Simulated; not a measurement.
# Sn2S4Hg, PBE: a self-consistent calculation at fixed positions

Program: an electronic-structure code (development build), plane waves with its own PAW datasets. The cell is a known structure type with other elements put in, then strained and with its atoms displaced. It was generated, and needn't be a real material.

## Input

Lengths are in Å, energies in eV and positions fractional. Keys for the starting density, mixing and convergence are left out.

```yaml
crystal:
  lattice:
    - [0.059646, 5.757945, 0.005684]
    - [5.753002, 0.059646, 0.089405]
    - [2.822003, 2.903434, -5.311499]
  atoms:
    - { symbol: Sn, position: [0.756523, 0.255599, 0.489407] }
    - { symbol: S, position: [0.395746, 0.372605, 0.729311] }
    - { symbol: S, position: [0.6058, 0.131831, 0.285065] }
    - { symbol: S, position: [0.88948, 0.888436, 0.732081] }
    - { symbol: S, position: [0.156047, 0.624702, 0.206214] }
    - { symbol: Sn, position: [0.521709, 0.456017, 0.031813] }
    - { symbol: Hg, position: [0.01635, 0.963004, 0.018516] }
kpoints:
  mp_grid: { grid: [4, 4, 4], shift: [0.5, 0.0, 0.0] }
magnetization:
  spin_polarized: false
scf:
  occupations: { method: fermi_dirac }
  lower_state_search: "off"
hamiltonian:
  pseudopotentials: { kind: paw }
  xc: pbe
basis:
  ecutwfc: 420
```

## Result

- Free energy: -29468.1907 eV per cell, -4209.7415 eV per atom (its zero depends on the PAW datasets)
- Energy extrapolated to zero smearing: -29468.1473 eV per cell
- Valence electrons: 72
- k-points at the start of the run: 32
- Spin: not polarised

Electrons near each atom are the smooth valence density's integral over a sphere (radii in Å: Sn 1.40, S 1.32, Hg 1.40). The spheres may overlap, only waves up to 11 Å⁻¹ are summed, and the values aren't ionic charges.

| Atom | Electrons |
|---|---|
| Sn 1 | 12.58 |
| S 2 | 5.40 |
| S 3 | 5.69 |
| S 4 | 5.34 |
| S 5 | 5.65 |
| Sn 6 | 12.56 |
| Hg 7 | 18.80 |

Long-wave Fourier components of the smooth valence density, as its integral over the cell times exp(-iG·r), in electrons:

| h k l | d, Å | Re | Im |
|---|---|---|---|
| 0 0 1 | 5.357 | 15.7 | -4.65 |
| 0 1 0 | 5.134 | 5.28 | -10.7 |
| 1 0 0 | 5.074 | 4.84 | 10.0 |
| 1 0 1 | 5.068 | 6.49 | -11.6 |
| 0 1 1 | 5.002 | 3.73 | 14.1 |
| 1 1 1 | 4.111 | 15.2 | -0.37 |
| 1 -1 0 | 4.027 | 13.5 | -9.32 |
| 1 1 0 | 3.299 | 32.0 | 14.4 |
| 1 -1 1 | 3.252 | 27.3 | 1.83 |
| 1 1 2 | 3.225 | 30.6 | -14.5 |
| 1 -1 -1 | 3.187 | 28.2 | -16.3 |
| 0 1 -1 | 3.077 | 4.47 | 9.49 |
| 1 0 -1 | 3.037 | 5.02 | -9.78 |
| 1 0 2 | 3.033 | 2.90 | 6.69 |

This state isn't known to be the ground state.
